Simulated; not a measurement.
# Au2Sb4La2, PBEsol: a self-consistent calculation at fixed positions

Program: an electronic-structure code (development build), plane waves with its own PAW datasets. The cell matches entry 1510213 of the Crystallography Open Database, at 1.017 times its volume per atom.

## Input

Lengths are in Å, energies in eV and positions fractional. Keys for the starting density, mixing and convergence are left out.

```yaml
crystal:
  lattice:
    - [4.460894, 0.0, 0.0]
    - [0.0, 4.460894, 0.0]
    - [0.0, 0.0, 10.490543]
  atoms:
    - { symbol: Au, position: [0.75, 0.25, 0.0] }
    - { symbol: Au, position: [0.25, 0.75, 0.0] }
    - { symbol: Sb, position: [0.25, 0.25, 0.1694] }
    - { symbol: Sb, position: [0.75, 0.75, 0.8306] }
    - { symbol: La, position: [0.25, 0.25, 0.75315] }
    - { symbol: La, position: [0.75, 0.75, 0.24685] }
    - { symbol: Sb, position: [0.75, 0.25, 0.5] }
    - { symbol: Sb, position: [0.25, 0.75, 0.5] }
kpoints:
  mp_grid: { grid: [4, 4, 2], shift: [0.0, 0.0, 0.0] }
magnetization:
  spin_polarized: false
scf:
  occupations: { method: gaussian, width: 0.0209 }
  lower_state_search: "off"
hamiltonian:
  pseudopotentials: { kind: paw }
  xc: pbesol
basis:
  ecutwfc: 420
```

## Result

- Free energy: -63975.5064 eV per cell, -7996.9383 eV per atom (its zero depends on the PAW datasets)
- Energy extrapolated to zero smearing: -63975.5057 eV per cell
- Valence electrons: 120
- k-points at the start of the run: 12
- Spin: not polarised

Electrons near each atom are the smooth valence density's integral over a sphere (radii in Å: Au 1.40, Sb 1.40, La 1.40). The spheres may overlap, only waves up to 11 Å⁻¹ are summed, and the values aren't ionic charges.

| Atom | Electrons |
|---|---|
| Au 1 | 17.87 |
| Au 2 | 17.87 |
| Sb 3 | 13.20 |
| Sb 4 | 13.20 |
| La 5 | 8.20 |
| La 6 | 8.20 |
| Sb 7 | 13.05 |
| Sb 8 | 13.05 |

Long-wave Fourier components of the smooth valence density, as its integral over the cell times exp(-iG·r), in electrons:

| h k l | d, Å | Re | Im |
|---|---|---|---|
| 0 0 1 | 10.491 | 22.1 | 0.00 |
| 0 0 2 | 5.245 | 28.5 | 0.00 |
| 0 1 1 | 4.105 | -7.09 | 0.00 |
| 0 1 -1 | 4.105 | 7.09 | 0.00 |
| 1 0 1 | 4.105 | -7.09 | 0.00 |
| 1 0 -1 | 4.105 | 7.09 | 0.00 |
| 0 0 3 | 3.497 | -14.0 | 0.00 |
| 0 1 2 | 3.398 | -16.1 | 0.00 |
| 0 1 -2 | 3.398 | 16.1 | 0.00 |
| 1 0 2 | 3.398 | -16.1 | 0.00 |
| 1 0 -2 | 3.398 | 16.1 | 0.00 |
| 1 1 0 | 3.154 | 15.9 | 0.00 |
| 1 -1 0 | 3.154 | -15.9 | 0.00 |
| 1 1 1 | 3.021 | -3.08 | 0.00 |

This state isn't known to be the ground state.
